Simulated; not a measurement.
# O6NiSr2Mo, a composed functional: a self-consistent calculation at fixed positions

Program: an electronic-structure code (development build), plane waves with its own PAW datasets. The cell matches entry 1541624 of the Crystallography Open Database, at 0.982 times its volume per atom.

## Input

Lengths are in Å, energies in eV and positions fractional. Keys for the starting density, mixing and convergence are left out.

```yaml
crystal:
  lattice:
    - [0.0, 3.914853, 3.914853]
    - [3.914853, 0.0, 3.914853]
    - [3.914853, 3.914853, 0.0]
  atoms:
    - { symbol: O, position: [0.75, 0.25, 0.25] }
    - { symbol: O, position: [0.25, 0.75, 0.25] }
    - { symbol: O, position: [0.25, 0.75, 0.75] }
    - { symbol: O, position: [0.75, 0.25, 0.75] }
    - { symbol: O, position: [0.25, 0.25, 0.75] }
    - { symbol: O, position: [0.75, 0.75, 0.25] }
    - { symbol: Ni, position: [0.5, 0.5, 0.5] }
    - { symbol: Sr, position: [0.25, 0.25, 0.25] }
    - { symbol: Sr, position: [0.75, 0.75, 0.75] }
    - { symbol: Mo, position: [0.0, 0.0, 0.0] }
kpoints:
  mp_grid: { grid: [4, 4, 4], shift: [0.0, 0.0, 0.0] }
magnetization:
  spin_polarized: false
scf:
  occupations: { method: tetrahedron }
  lower_state_search: "off"
hamiltonian:
  pseudopotentials: { kind: paw }
  xc: { exchange: { rpw86: 0.78, rpbe: 0.22 }, correlation: pbe }
basis:
  ecutwfc: 420
```

## Result

- Free energy: -21441.9865 eV per cell, -2144.1986 eV per atom (its zero depends on the PAW datasets)
- Valence electrons: 88
- k-points at the start of the run: 8
- Spin: not polarised

Electrons near each atom are the smooth valence density's integral over a sphere (radii in Å: O 0.95, Ni 1.38, Sr 1.40, Mo 1.40). The spheres may overlap, only waves up to 11 Å⁻¹ are summed, and the values aren't ionic charges.

| Atom | Electrons |
|---|---|
| O 1 | 5.73 |
| O 2 | 5.73 |
| O 3 | 5.73 |
| O 4 | 5.73 |
| O 5 | 5.73 |
| O 6 | 5.73 |
| Ni 7 | 18.38 |
| Sr 8 | 8.03 |
| Sr 9 | 8.03 |
| Mo 10 | 13.45 |

Long-wave Fourier components of the smooth valence density, as its integral over the cell times exp(-iG·r), in electrons:

| h k l | d, Å | Re | Im |
|---|---|---|---|
| 0 0 1 | 4.521 | -5.34 | 0.00 |
| 0 1 0 | 4.521 | -5.34 | 0.00 |
| 1 0 0 | 4.521 | -5.34 | 0.00 |
| 1 1 1 | 4.521 | -5.34 | 0.00 |
| 0 1 1 | 3.915 | 22.5 | 0.00 |
| 1 0 1 | 3.915 | 22.5 | 0.00 |
| 1 1 0 | 3.915 | 22.5 | 0.00 |
| 0 1 -1 | 2.768 | 19.6 | 0.00 |
| 1 0 -1 | 2.768 | 19.6 | 0.00 |
| 1 1 2 | 2.768 | 19.6 | 0.00 |
| 1 2 1 | 2.768 | 19.6 | 0.00 |
| 1 -1 0 | 2.768 | 19.6 | 0.00 |
| 2 1 1 | 2.768 | 19.6 | 0.00 |
| 1 1 -1 | 2.361 | -6.21 | 0.00 |

This state isn't known to be the ground state.
